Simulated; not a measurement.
# Re10Bi4Fe2, a composed functional: a self-consistent calculation at fixed positions

Program: an electronic-structure code (development build), plane waves with its own PAW datasets. The cell is a known structure type with other elements put in, then strained and with its atoms displaced. It was generated, and needn't be a real material.

## Input

Lengths are in Å, energies in eV and positions fractional. Keys for the starting density, mixing and convergence are left out.

```yaml
crystal:
  lattice:
    - [-0.015413, -0.053073, 5.287877]
    - [5.373284, -5.22517, 2.681657]
    - [5.432909, 5.269383, -2.71253]
  atoms:
    - { symbol: Re, position: [0.755467, 0.508849, 0.500122] }
    - { symbol: Re, position: [0.242028, 0.50393, 0.4851] }
    - { symbol: Bi, position: [0.685327, 0.495461, 0.820594] }
    - { symbol: Bi, position: [0.151838, 0.19872, 0.492375] }
    - { symbol: Bi, position: [0.321488, 0.496766, 0.178366] }
    - { symbol: Bi, position: [0.847937, 0.834657, 0.513283] }
    - { symbol: Re, position: [0.234432, 0.838741, 0.311391] }
    - { symbol: Re, position: [0.075599, 0.705352, 0.84115] }
    - { symbol: Re, position: [0.757773, 0.143257, 0.708476] }
    - { symbol: Re, position: [0.921197, 0.31187, 0.144142] }
    - { symbol: Re, position: [0.268285, 0.295402, 0.850977] }
    - { symbol: Re, position: [0.412428, 0.860837, 0.699017] }
    - { symbol: Re, position: [0.730028, 0.694405, 0.14817] }
    - { symbol: Re, position: [0.563461, 0.12909, 0.283639] }
    - { symbol: Fe, position: [0.252187, 0.997653, 0.01121] }
    - { symbol: Fe, position: [0.738631, 0.014294, 0.007667] }
kpoints:
  mp_grid: { grid: [4, 3, 3], shift: [0.0, 0.5, 0.5] }
magnetization:
  spin_polarized: false
scf:
  occupations: { method: fermi_dirac }
  lower_state_search: "off"
hamiltonian:
  pseudopotentials: { kind: paw }
  xc: { exchange: r2scan, correlation: pbesol }
basis:
  ecutwfc: 500
```

## Result

- Free energy: -167591.8632 eV per cell, -10474.4914 eV per atom (its zero depends on the PAW datasets)
- Energy extrapolated to zero smearing: -167591.5672 eV per cell
- Valence electrons: 242
- k-points at the start of the run: 19
- Spin: not polarised

Electrons near each atom are the smooth valence density's integral over a sphere (radii in Å: Re 1.40, Bi 1.40, Fe 1.40). The spheres may overlap, only waves up to 11 Å⁻¹ are summed, and the values aren't ionic charges.

| Atom | Electrons |
|---|---|
| Re 1 | 13.75 |
| Re 2 | 13.79 |
| Bi 3 | 13.11 |
| Bi 4 | 13.16 |
| Bi 5 | 13.15 |
| Bi 6 | 13.18 |
| Re 7 | 13.34 |
| Re 8 | 13.39 |
| Re 9 | 13.37 |
| Re 10 | 13.46 |
| Re 11 | 13.36 |
| Re 12 | 13.34 |
| Re 13 | 13.34 |
| Re 14 | 13.40 |
| Fe 15 | 15.59 |
| Fe 16 | 15.59 |

Long-wave Fourier components of the smooth valence density, as its integral over the cell times exp(-iG·r), in electrons:

| h k l | d, Å | Re | Im |
|---|---|---|---|
| 0 0 1 | 7.539 | 4.24 | -1.61 |
| 0 1 0 | 7.477 | 3.78 | -0.18 |
| 0 1 1 | 5.403 | 14.8 | -2.81 |
| 0 1 -1 | 5.220 | 15.1 | -6.14 |
| 1 0 -1 | 4.760 | 1.36 | 0.96 |
| 1 1 -1 | 4.755 | -0.11 | -3.46 |
| 1 1 0 | 4.739 | -6.44 | 1.28 |
| 1 0 0 | 4.679 | 2.34 | -1.16 |
| 0 0 2 | 3.770 | 6.87 | -2.46 |
| 0 2 0 | 3.739 | 11.6 | -0.19 |
| 1 0 -2 | 3.585 | -0.03 | -1.56 |
| 1 1 -2 | 3.556 | -3.03 | -5.08 |
| 1 2 0 | 3.554 | -0.48 | 10.2 |
| 1 -1 -1 | 3.539 | -9.46 | -2.33 |

This state isn't known to be the ground state.
